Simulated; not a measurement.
# Al3B4Te4, r2SCAN: a self-consistent calculation at fixed positions

Program: an electronic-structure code (development build), plane waves with its own PAW datasets. The cell is a stack of two films. It was generated, and needn't be a real material.

## Input

Lengths are in Å, energies in eV and positions fractional. Keys for the starting density, mixing and convergence are left out.

```yaml
crystal:
  lattice:
    - [3.246493, 0.002327, 0.002246]
    - [1.621231, -2.799668, -0.005181]
    - [0.014368, 0.046562, 20.65518]
  atoms:
    - { symbol: Al, position: [0.588139, 0.031695, 0.039716] }
    - { symbol: Al, position: [0.89471, 0.377102, 0.136417] }
    - { symbol: Al, position: [0.160579, 0.733897, 0.220942] }
    - { symbol: B, position: [0.40413, 0.935339, 0.398359] }
    - { symbol: B, position: [0.723995, 0.278337, 0.57567] }
    - { symbol: B, position: [0.034729, 0.625658, 0.753631] }
    - { symbol: B, position: [0.355508, 0.971137, 0.925525] }
    - { symbol: Te, position: [0.688608, 0.25789, 0.309164] }
    - { symbol: Te, position: [0.06269, 0.638583, 0.487022] }
    - { symbol: Te, position: [0.31916, 0.946757, 0.665929] }
    - { symbol: Te, position: [0.781247, 0.17104, 0.843163] }
kpoints:
  mp_grid: { grid: [6, 6, 1], shift: [0.5, 0.0, 0.0] }
magnetization:
  spin_polarized: false
scf:
  occupations: { method: methfessel_paxton, width: 0.0106 }
  lower_state_search: "off"
hamiltonian:
  pseudopotentials: { kind: paw }
  xc: r2scan
basis:
  ecutwfc: 500
```

## Result

- Free energy: -30211.5290 eV per cell, -2746.5026 eV per atom (its zero depends on the PAW datasets)
- Energy extrapolated to zero smearing: -30211.5289 eV per cell
- Valence electrons: 85
- k-points at the start of the run: 18
- Spin: not polarised

Electrons near each atom are the smooth valence density's integral over a sphere (radii in Å: Al 1.40, B 1.15, Te 1.40). The spheres may overlap, only waves up to 11 Å⁻¹ are summed, and the values aren't ionic charges.

| Atom | Electrons |
|---|---|
| Al 1 | 1.85 |
| Al 2 | 2.20 |
| Al 3 | 2.54 |
| B 4 | 2.37 |
| B 5 | 2.36 |
| B 6 | 2.41 |
| B 7 | 2.32 |
| Te 8 | 14.40 |
| Te 9 | 14.11 |
| Te 10 | 14.11 |
| Te 11 | 14.19 |

Long-wave Fourier components of the smooth valence density, as its integral over the cell times exp(-iG·r), in electrons:

| h k l | d, Å | Re | Im |
|---|---|---|---|
| 0 0 1 | 20.655 | -17.7 | 8.89 |
| 0 0 2 | 10.328 | -8.78 | 11.5 |
| 0 0 3 | 6.885 | -1.45 | 4.91 |
| 0 0 4 | 5.164 | -2.85 | -5.66 |
| 0 0 5 | 4.131 | -22.1 | -19.0 |
| 0 0 6 | 3.442 | 29.9 | 8.24 |
| 0 0 7 | 2.951 | -0.34 | -0.32 |
| 1 0 0 | 2.811 | 2.33 | 4.87 |
| 1 1 0 | 2.807 | 12.6 | 4.21 |
| 0 1 0 | 2.801 | 7.56 | -6.52 |
| 1 0 1 | 2.786 | 2.89 | 9.68 |
| 1 0 -1 | 2.784 | -10.4 | 6.48 |
| 1 1 -1 | 2.782 | -4.21 | -2.13 |
| 1 1 1 | 2.781 | 11.1 | -5.07 |

This state isn't known to be the ground state.
